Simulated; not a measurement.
# O8Eu2Bi2, r2SCAN: a self-consistent calculation at fixed positions

Program: an electronic-structure code (development build), plane waves with its own PAW datasets. The cell is a known structure type with other elements put in, at an estimated volume. It was generated, and needn't be a real material.

## Input

Lengths are in Å, energies in eV and positions fractional. Keys for the starting density, mixing and convergence are left out.

```yaml
crystal:
  lattice:
    - [5.703393, 0.0, 0.0]
    - [0.0, 5.903665, 0.0]
    - [-0.583564, 0.0, 5.478664]
  atoms:
    - { symbol: O, position: [0.0995, 0.0844, 0.2505] }
    - { symbol: O, position: [0.4005, 0.0844, 0.7495] }
    - { symbol: O, position: [0.9005, 0.9156, 0.7495] }
    - { symbol: O, position: [0.5995, 0.9156, 0.2505] }
    - { symbol: O, position: [0.5018, 0.433, 0.2704] }
    - { symbol: O, position: [0.9982, 0.433, 0.7296] }
    - { symbol: O, position: [0.4982, 0.567, 0.7296] }
    - { symbol: O, position: [0.0018, 0.567, 0.2704] }
    - { symbol: Eu, position: [0.25, 0.3038, 0.0] }
    - { symbol: Eu, position: [0.75, 0.6962, 0.0] }
    - { symbol: Bi, position: [0.25, 0.7681, 0.5] }
    - { symbol: Bi, position: [0.75, 0.2319, 0.5] }
kpoints:
  mp_grid: { grid: [3, 3, 4], shift: [0.5, 0.0, 0.0] }
magnetization:
  spin_polarized: false
scf:
  occupations: { method: fermi_dirac }
  lower_state_search: standard
hamiltonian:
  pseudopotentials: { kind: paw }
  xc: r2scan
basis:
  ecutwfc: 500
```

## Result

- Free energy: -46915.6728 eV per cell, -3909.6394 eV per atom (its zero depends on the PAW datasets)
- Energy extrapolated to zero smearing: -46915.4483 eV per cell
- Valence electrons: 112
- k-points at the start of the run: 14
- Spin: not polarised

Electrons near each atom are the smooth valence density's integral over a sphere (radii in Å: O 0.95, Eu 1.40, Bi 1.40). The spheres may overlap, only waves up to 11 Å⁻¹ are summed, and the values aren't ionic charges.

| Atom | Electrons |
|---|---|
| O 1 | 5.55 |
| O 2 | 5.55 |
| O 3 | 5.55 |
| O 4 | 5.55 |
| O 5 | 5.68 |
| O 6 | 5.68 |
| O 7 | 5.68 |
| O 8 | 5.68 |
| Eu 9 | 15.01 |
| Eu 10 | 15.01 |
| Bi 11 | 12.54 |
| Bi 12 | 12.54 |

Long-wave Fourier components of the smooth valence density, as its integral over the cell times exp(-iG·r), in electrons:

| h k l | d, Å | Re | Im |
|---|---|---|---|
| 0 1 0 | 5.904 | -7.58 | 0.00 |
| 0 0 1 | 5.479 | 0.87 | 0.00 |
| 1 1 0 | 4.090 | -8.86 | 0.00 |
| 1 -1 0 | 4.090 | 8.86 | 0.00 |
| 0 1 1 | 4.016 | -7.65 | 0.00 |
| 0 1 -1 | 4.016 | -7.65 | 0.00 |
| 1 1 -1 | 3.404 | -37.3 | 0.00 |
| 1 -1 -1 | 3.404 | 37.3 | 0.00 |
| 1 1 1 | 3.164 | -35.0 | 0.00 |
| 1 -1 1 | 3.164 | 35.0 | 0.00 |
| 0 2 0 | 2.952 | -8.98 | 0.00 |
| 2 0 0 | 2.836 | -9.90 | 0.00 |
| 0 0 2 | 2.739 | -1.67 | 0.00 |
| 2 0 -1 | 2.635 | 10.7 | 0.00 |

This state isn't known to be the ground state.
